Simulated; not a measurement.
# NiTe2, PBE: a self-consistent calculation at fixed positions

Program: an electronic-structure code (development build), plane waves with its own PAW datasets. The cell is a known structure type with other elements put in, at an estimated volume. It was generated, and needn't be a real material.

## Input

Lengths are in Å, energies in eV and positions fractional. Keys for the starting density, mixing and convergence are left out.

```yaml
crystal:
  lattice:
    - [4.857654, 0.0, 0.0]
    - [0.0, 4.857654, 0.0]
    - [0.0, 0.0, 3.20001]
  atoms:
    - { symbol: Ni, position: [0.0, 0.0, 0.0] }
    - { symbol: Te, position: [0.0, 0.5, 0.5] }
    - { symbol: Te, position: [0.5, 0.0, 0.5] }
kpoints:
  mp_grid: { grid: [4, 4, 6], shift: [0.0, 0.0, 0.0] }
magnetization:
  spin_polarized: false
scf:
  occupations: { method: fermi_dirac }
  lower_state_search: "off"
hamiltonian:
  pseudopotentials: { kind: paw }
  xc: pbe
basis:
  ecutwfc: 420
```

## Result

- Free energy: -19798.8879 eV per cell, -6599.6293 eV per atom (its zero depends on the PAW datasets)
- Energy extrapolated to zero smearing: -19798.8529 eV per cell
- Valence electrons: 50
- k-points at the start of the run: 24
- Spin: not polarised

Electrons near each atom are the smooth valence density's integral over a sphere (radii in Å: Ni 1.38, Te 1.40). The spheres may overlap, only waves up to 11 Å⁻¹ are summed, and the values aren't ionic charges.

| Atom | Electrons |
|---|---|
| Ni 1 | 17.29 |
| Te 2 | 13.94 |
| Te 3 | 13.94 |

Long-wave Fourier components of the smooth valence density, as its integral over the cell times exp(-iG·r), in electrons:

| h k l | d, Å | Re | Im |
|---|---|---|---|
| 0 1 0 | 4.858 | 15.9 | 0.00 |
| 1 0 0 | 4.858 | 15.9 | 0.00 |
| 1 1 0 | 3.435 | -6.32 | 0.00 |
| 1 -1 0 | 3.435 | -6.32 | 0.00 |
| 0 0 1 | 3.200 | -5.72 | 0.00 |
| 0 1 1 | 2.672 | 12.8 | 0.00 |
| 0 1 -1 | 2.672 | 12.8 | 0.00 |
| 1 0 1 | 2.672 | 12.8 | 0.00 |
| 1 0 -1 | 2.672 | 12.8 | 0.00 |
| 0 2 0 | 2.429 | 27.2 | 0.00 |
| 2 0 0 | 2.429 | 27.2 | 0.00 |
| 1 1 1 | 2.341 | 26.4 | 0.00 |
| 1 1 -1 | 2.341 | 26.4 | 0.00 |
| 1 -1 1 | 2.341 | 26.4 | 0.00 |

This state isn't known to be the ground state.
